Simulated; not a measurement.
# Au4F23Ca2, a composed functional: a self-consistent calculation at fixed positions

Program: an electronic-structure code (development build), plane waves with its own PAW datasets. The cell is a crystal's, with a point defect. It was generated, and needn't be a real material.

## Input

Lengths are in Å, energies in eV and positions fractional. Keys for the starting density, mixing and convergence are left out.

```yaml
crystal:
  lattice:
    - [10.284117, -0.026347, 0.167297]
    - [-0.013174, 4.957152, 0.069627]
    - [0.140464, 0.116919, 8.233721]
  atoms:
    - { symbol: Au, position: [0.000647, 0.478962, 0.284507] }
    - { symbol: Au, position: [0.502269, 0.501533, 0.284376] }
    - { symbol: Au, position: [0.243916, 0.974473, 0.72473] }
    - { symbol: Au, position: [0.738469, 0.012759, 0.729621] }
    - { symbol: F, position: [0.143716, 0.718492, 0.291666] }
    - { symbol: F, position: [0.623677, 0.783928, 0.284917] }
    - { symbol: F, position: [0.371311, 0.71427, 0.72051] }
    - { symbol: F, position: [0.886526, 0.752419, 0.720999] }
    - { symbol: F, position: [0.382342, 0.252331, 0.269401] }
    - { symbol: F, position: [0.874703, 0.241297, 0.272513] }
    - { symbol: F, position: [0.625345, 0.276697, 0.71947] }
    - { symbol: F, position: [0.000825, 0.487239, 0.060239] }
    - { symbol: F, position: [0.515252, 0.502094, 0.064079] }
    - { symbol: F, position: [0.234583, 0.979728, 0.933708] }
    - { symbol: F, position: [0.740215, 0.967741, 0.959042] }
    - { symbol: F, position: [0.018281, 0.475708, 0.48745] }
    - { symbol: F, position: [0.501583, 0.506768, 0.508671] }
    - { symbol: F, position: [0.235311, 0.984456, 0.501176] }
    - { symbol: F, position: [0.750615, 0.987228, 0.502743] }
    - { symbol: Ca, position: [0.009422, 0.989056, 0.026737] }
    - { symbol: Ca, position: [0.499804, 0.002336, 0.012715] }
    - { symbol: F, position: [0.136691, 0.24515, 0.275114] }
    - { symbol: F, position: [0.627893, 0.24298, 0.285852] }
    - { symbol: F, position: [0.121106, 0.726297, 0.720155] }
    - { symbol: F, position: [0.642786, 0.730034, 0.719377] }
    - { symbol: F, position: [0.371403, 0.760541, 0.273667] }
    - { symbol: F, position: [0.883721, 0.772299, 0.282066] }
    - { symbol: F, position: [0.389866, 0.275922, 0.740861] }
    - { symbol: F, position: [0.875487, 0.242756, 0.719204] }
kpoints:
  mp_grid: { grid: [2, 4, 3], shift: [0.0, 0.5, 0.5] }
magnetization:
  spin_polarized: false
scf:
  occupations: { method: fermi_dirac, width: 0.1189 }
  lower_state_search: "off"
hamiltonian:
  pseudopotentials: { kind: paw }
  xc:
    exchange: { pbe: { weight: 1.0, kappa: 0.937, mu: 0.2406 } }
    correlation: pbe
basis:
  ecutwfc: 420
```

## Result

- Free energy: -75015.2721 eV per cell, -2586.7335 eV per atom (its zero depends on the PAW datasets)
- Energy extrapolated to zero smearing: -75015.1997 eV per cell
- Valence electrons: 257
- k-points at the start of the run: 12
- Spin: not polarised

Electrons near each atom are the smooth valence density's integral over a sphere (radii in Å: Au 1.40, F 0.96, Ca 1.40). The spheres may overlap, only waves up to 11 Å⁻¹ are summed, and the values aren't ionic charges.

| Atom | Electrons |
|---|---|
| Au 1 | 20.09 |
| Au 2 | 19.76 |
| Au 3 | 19.42 |
| Au 4 | 19.79 |
| F 5 | 6.70 |
| F 6 | 6.72 |
| F 7 | 6.72 |
| F 8 | 6.64 |
| F 9 | 6.83 |
| F 10 | 6.83 |
| F 11 | 6.81 |
| F 12 | 6.80 |
| F 13 | 6.82 |
| F 14 | 6.92 |
| F 15 | 6.74 |
| F 16 | 6.89 |
| F 17 | 6.69 |
| F 18 | 6.72 |
| F 19 | 6.67 |
| Ca 20 | 8.20 |
| Ca 21 | 8.18 |
| F 22 | 6.74 |
| F 23 | 6.75 |
| F 24 | 6.80 |
| F 25 | 6.88 |
| F 26 | 6.72 |
| F 27 | 6.71 |
| F 28 | 6.61 |
| F 29 | 6.78 |

Long-wave Fourier components of the smooth valence density, as its integral over the cell times exp(-iG·r), in electrons:

| h k l | d, Å | Re | Im |
|---|---|---|---|
| 1 0 0 | 10.280 | -4.68 | 4.03 |
| 0 0 1 | 8.228 | -15.3 | -8.80 |
| 1 0 1 | 6.531 | -5.27 | -5.27 |
| 1 0 -1 | 6.321 | 4.64 | 4.84 |
| 2 0 0 | 5.140 | 14.1 | -4.16 |
| 0 1 0 | 4.956 | 11.9 | 8.01 |
| 1 -1 0 | 4.474 | -6.45 | 0.16 |
| 1 1 0 | 4.454 | 10.4 | 6.29 |
| 2 0 1 | 4.426 | 8.73 | -64.9 |
| 0 1 1 | 4.299 | 6.03 | 55.3 |
| 2 0 -1 | 4.295 | 15.4 | 65.2 |
| 0 1 -1 | 4.193 | 25.8 | -57.1 |
| 0 0 2 | 4.114 | -82.7 | 2.62 |
| 1 1 1 | 3.984 | -9.75 | 8.95 |

This state isn't known to be the ground state.
